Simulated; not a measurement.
# Sn6Rh6Ho6, PBE: a self-consistent calculation at fixed positions

Program: an electronic-structure code (development build), plane waves with its own PAW datasets. The cell is a slab in vacuum. It was generated, and needn't be a real material.

## Input

Lengths are in Å, energies in eV and positions fractional. Keys for the starting density, mixing and convergence are left out.

```yaml
crystal:
  lattice:
    - [13.338892, 0.0, 0.0]
    - [-0.011774, 3.802204, 0.0]
    - [0.0, 0.0, 18.527411]
  atoms:
    - { symbol: Sn, position: [0.43366, 0.525326, 0.070162] }
    - { symbol: Sn, position: [0.931258, 0.564268, 0.271672] }
    - { symbol: Sn, position: [0.052248, 0.605626, 0.027812] }
    - { symbol: Sn, position: [0.562662, 0.551098, 0.233056] }
    - { symbol: Sn, position: [0.81154, 0.528187, 0.023336] }
    - { symbol: Sn, position: [0.287828, 0.386635, 0.230015] }
    - { symbol: Rh, position: [0.425153, 0.945318, 0.180215] }
    - { symbol: Rh, position: [0.910026, 0.967271, 0.383453] }
    - { symbol: Ho, position: [0.949973, 0.011951, 0.149109] }
    - { symbol: Ho, position: [0.433777, 0.955196, 0.332259] }
    - { symbol: Ho, position: [0.233674, 0.008997, 0.113106] }
    - { symbol: Ho, position: [0.734731, 0.013137, 0.30097] }
    - { symbol: Ho, position: [0.621709, 0.020638, 0.10451] }
    - { symbol: Ho, position: [0.126394, 0.075203, 0.300501] }
    - { symbol: Rh, position: [0.752036, 0.563381, 0.173418] }
    - { symbol: Rh, position: [0.251038, 0.487804, 0.377116] }
    - { symbol: Rh, position: [0.11306, 0.582266, 0.170929] }
    - { symbol: Rh, position: [0.616425, 0.501956, 0.373506] }
kpoints:
  mp_grid: { grid: [2, 5, 1], shift: [0.0, 0.0, 0.0] }
magnetization:
  spin_polarized: false
scf:
  occupations: { method: fermi_dirac }
  lower_state_search: "off"
hamiltonian:
  pseudopotentials: { kind: paw }
  xc: pbe
basis:
  ecutwfc: 420
```

## Result

- Free energy: -142466.4061 eV per cell, -7914.8003 eV per atom (its zero depends on the PAW datasets)
- Energy extrapolated to zero smearing: -142464.2627 eV per cell
- Valence electrons: 312
- k-points at the start of the run: 6
- Spin: not polarised

Electrons near each atom are the smooth valence density's integral over a sphere (radii in Å: Sn 1.40, Rh 1.40, Ho 1.40). The spheres may overlap, only waves up to 11 Å⁻¹ are summed, and the values aren't ionic charges.

| Atom | Electrons |
|---|---|
| Sn 1 | 12.26 |
| Sn 2 | 12.39 |
| Sn 3 | 12.17 |
| Sn 4 | 12.46 |
| Sn 5 | 12.09 |
| Sn 6 | 12.53 |
| Rh 7 | 16.46 |
| Rh 8 | 16.00 |
| Ho 9 | 19.04 |
| Ho 10 | 18.95 |
| Ho 11 | 19.20 |
| Ho 12 | 19.04 |
| Ho 13 | 19.01 |
| Ho 14 | 19.05 |
| Rh 15 | 16.21 |
| Rh 16 | 16.06 |
| Rh 17 | 16.44 |
| Rh 18 | 16.10 |

Long-wave Fourier components of the smooth valence density, as its integral over the cell times exp(-iG·r), in electrons:

| h k l | d, Å | Re | Im |
|---|---|---|---|
| 0 0 1 | 18.527 | 48.7 | -231 |
| 1 0 0 | 13.339 | 2.19 | -0.31 |
| 1 0 1 | 10.825 | 3.82 | 3.67 |
| 1 0 -1 | 10.825 | 11.9 | -3.93 |
| 0 0 2 | 9.264 | -71.5 | -28.7 |
| 1 0 2 | 7.609 | -0.15 | 3.63 |
| 1 0 -2 | 7.609 | 13.4 | 8.51 |
| 2 0 0 | 6.669 | -4.91 | -7.24 |
| 2 0 1 | 6.275 | -2.51 | 0.36 |
| 2 0 -1 | 6.275 | 12.4 | -9.87 |
| 0 0 3 | 6.176 | 20.4 | -32.8 |
| 1 0 3 | 5.604 | -1.24 | 15.5 |
| 1 0 -3 | 5.604 | 2.07 | 3.87 |
| 2 0 2 | 5.413 | -3.56 | 0.14 |

This state isn't known to be the ground state.
